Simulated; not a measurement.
# AgEr, PBE: a self-consistent calculation at fixed positions

Program: an electronic-structure code (development build), plane waves with its own PAW datasets. The cell is strained, with displaced atoms. It was generated, and needn't be a real material.

## Input

Lengths are in Å, energies in eV and positions fractional. Keys for the starting density, mixing and convergence are left out.

```yaml
crystal:
  lattice:
    - [3.608348, 0.040133, 0.040542]
    - [0.040133, 3.574529, 0.00499]
    - [0.040542, 0.00499, 3.645076]
  atoms:
    - { symbol: Ag, position: [0.9948, 0.02858, 0.988708] }
    - { symbol: Er, position: [0.515736, 0.477781, 0.483625] }
kpoints:
  mp_grid: { grid: [5, 5, 5], shift: [0.0, 0.5, 0.0] }
magnetization:
  spin_polarized: false
scf:
  occupations: { method: fermi_dirac, width: 0.0965 }
  lower_state_search: "off"
hamiltonian:
  pseudopotentials: { kind: paw }
  xc: pbe
basis:
  ecutwfc: 420
```

## Result

- Free energy: -19677.2942 eV per cell, -9838.6471 eV per atom (its zero depends on the PAW datasets)
- Energy extrapolated to zero smearing: -19677.0253 eV per cell
- Valence electrons: 41
- k-points at the start of the run: 63
- Spin: not polarised

Electrons near each atom are the smooth valence density's integral over a sphere (radii in Å: Ag 1.40, Er 1.40). The spheres may overlap, only waves up to 11 Å⁻¹ are summed, and the values aren't ionic charges.

| Atom | Electrons |
|---|---|
| Ag 1 | 18.14 |
| Er 2 | 20.01 |

Long-wave Fourier components of the smooth valence density, as its integral over the cell times exp(-iG·r), in electrons:

| h k l | d, Å | Re | Im |
|---|---|---|---|
| 0 0 1 | 3.644 | -1.90 | -0.66 |
| 1 0 0 | 3.607 | -1.87 | 2.07 |
| 0 1 0 | 3.574 | -2.01 | -4.78 |
| 1 0 1 | 2.593 | 24.2 | 1.21 |
| 1 1 0 | 2.567 | 24.0 | -1.09 |
| 0 1 1 | 2.555 | 23.6 | 1.92 |
| 0 1 -1 | 2.549 | 23.6 | -2.25 |
| 1 0 -1 | 2.535 | 23.6 | -3.00 |
| 1 -1 0 | 2.511 | 23.0 | -0.74 |
| 1 1 1 | 2.116 | -2.02 | -2.26 |
| 1 1 -1 | 2.082 | -2.29 | -1.21 |
| 1 -1 1 | 2.081 | -2.35 | 3.90 |
| 1 -1 -1 | 2.054 | -1.57 | 4.78 |
| 0 0 2 | 1.822 | 16.1 | 2.89 |

This state isn't known to be the ground state.
